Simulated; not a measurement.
# MgAlF5, a composed functional: a self-consistent calculation at fixed positions

Program: an electronic-structure code (development build), plane waves with its own PAW datasets. The cell is a known structure type with other elements put in, at an estimated volume, with no exact symmetry. It was generated, and needn't be a real material.

## Input

Lengths are in Å, energies in eV and positions fractional. Keys for the starting density, mixing and convergence are left out.

```yaml
crystal:
  lattice:
    - [-0.00432111, -0.03658637, 3.63275505]
    - [3.76091954, -3.17380106, 1.84355955]
    - [3.73212228, 3.13448962, -1.85242312]
  atoms:
    - { symbol: Mg, position: [0.976267, 0.9963, 0.008597] }
    - { symbol: Al, position: [0.999225, 0.492695, 0.493125] }
    - { symbol: F, position: [0.007026, 0.73865, 0.742127] }
    - { symbol: F, position: [0.969122, 0.264501, 0.256031] }
    - { symbol: F, position: [0.486788, 0.503598, 0.488511] }
    - { symbol: F, position: [0.714343, 0.787182, 0.205413] }
    - { symbol: F, position: [0.29158, 0.211657, 0.784366] }
kpoints:
  mp_grid: { grid: [6, 4, 4], shift: [0.0, 0.5, 0.0] }
magnetization:
  spin_polarized: false
scf:
  occupations: { method: fermi_dirac }
  lower_state_search: "off"
hamiltonian:
  pseudopotentials: { kind: paw }
  xc:
    exchange: { pbe: { weight: 1.0, kappa: 1.234, mu: 0.2425 } }
    correlation: pbe
basis:
  ecutwfc: 420
```

## Result

- Free energy: -6543.6639 eV per cell, -934.8091 eV per atom (its zero depends on the PAW datasets)
- Energy extrapolated to zero smearing: -6543.6639 eV per cell
- Valence electrons: 48
- k-points at the start of the run: 48
- Spin: not polarised

Electrons near each atom are the smooth valence density's integral over a sphere (radii in Å: Mg 1.40, Al 1.40, F 0.96). The spheres may overlap, only waves up to 11 Å⁻¹ are summed, and the values aren't ionic charges.

| Atom | Electrons |
|---|---|
| Mg 1 | 9.21 |
| Al 2 | 4.64 |
| F 3 | 6.79 |
| F 4 | 6.82 |
| F 5 | 6.84 |
| F 6 | 6.79 |
| F 7 | 6.79 |

Long-wave Fourier components of the smooth valence density, as its integral over the cell times exp(-iG·r), in electrons:

| h k l | d, Å | Re | Im |
|---|---|---|---|
| 0 1 0 | 4.834 | 2.45 | 0.32 |
| 0 0 1 | 4.784 | 3.08 | -0.84 |
| 0 1 1 | 3.746 | 14.3 | 0.63 |
| 1 0 -1 | 3.272 | -1.09 | 2.03 |
| 1 1 0 | 3.265 | 1.24 | 1.80 |
| 1 1 -1 | 3.171 | 10.4 | 2.50 |
| 0 1 -1 | 3.135 | 14.5 | 0.14 |
| 1 0 0 | 3.116 | 10.4 | 1.49 |
| 1 2 0 | 2.424 | -10.3 | 0.59 |
| 0 2 0 | 2.417 | -6.74 | 0.24 |
| 1 0 -2 | 2.417 | -10.3 | 1.52 |
| 1 -1 -1 | 2.404 | -9.88 | 0.36 |
| 0 0 2 | 2.392 | -6.72 | -0.64 |
| 1 1 1 | 2.387 | -10.2 | -0.57 |

This state isn't known to be the ground state.
